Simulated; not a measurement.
# AuSi, PBE: a self-consistent calculation at fixed positions

Program: an electronic-structure code (development build), plane waves with its own PAW datasets. The system is an isolated atom, molecule or cluster in a periodic box.

## Input

Lengths are in Å, energies in eV and positions fractional. Keys for the starting density, mixing and convergence are left out.

```yaml
crystal:
  lattice:
    - [9.822211, 0.0, 0.0]
    - [0.0, 7.656728, 0.0]
    - [0.0, 0.0, 11.660495]
  atoms:
    - { symbol: Au, position: [0.484512, 0.026122, 0.429408] }
    - { symbol: Si, position: [0.357044, 0.324473, 0.24743] }
kpoints:
  mp_grid: { grid: [1, 1, 1], shift: [0.0, 0.0, 0.0] }
magnetization:
  spin_polarized: false
scf:
  occupations: { method: fermi_dirac }
  lower_state_search: "off"
hamiltonian:
  pseudopotentials: { kind: paw }
  xc: pbe
basis:
  ecutwfc: 420
```

## Result

- Free energy: -13778.7059 eV per cell, -6889.3529 eV per atom (its zero depends on the PAW datasets)
- Energy extrapolated to zero smearing: -13778.5928 eV per cell
- Valence electrons: 23
- k-points at the start of the run: 1
- Spin: not polarised

Electrons near each atom are the smooth valence density's integral over a sphere (radii in Å: Au 1.40, Si 1.40). The spheres may overlap, only waves up to 11 Å⁻¹ are summed, and the values aren't ionic charges.

| Atom | Electrons |
|---|---|
| Au 1 | 17.58 |
| Si 2 | 2.45 |

Long-wave Fourier components of the smooth valence density, as its integral over the cell times exp(-iG·r), in electrons:

| h k l | d, Å | Re | Im |
|---|---|---|---|
| 0 0 1 | 11.661 | -16.7 | -11.4 |
| 1 0 0 | 9.822 | -20.2 | -4.39 |
| 0 1 0 | 7.657 | 16.1 | -5.69 |
| 1 0 1 | 7.512 | 12.7 | 11.0 |
| 1 0 -1 | 7.512 | 18.9 | -7.90 |
| 0 1 1 | 6.400 | -18.9 | -3.47 |
| 0 1 -1 | 6.400 | -11.5 | 8.60 |
| 1 1 0 | 6.039 | -17.9 | 3.60 |
| 1 -1 0 | 6.039 | -13.6 | -5.01 |
| 0 0 2 | 5.830 | 7.86 | 12.9 |
| 1 1 1 | 5.362 | 17.3 | 7.05 |
| 1 1 -1 | 5.362 | 11.9 | -8.99 |
| 1 -1 1 | 5.362 | 11.9 | 8.33 |
| 1 -1 -1 | 5.362 | 16.5 | -0.50 |

This state isn't known to be the ground state.
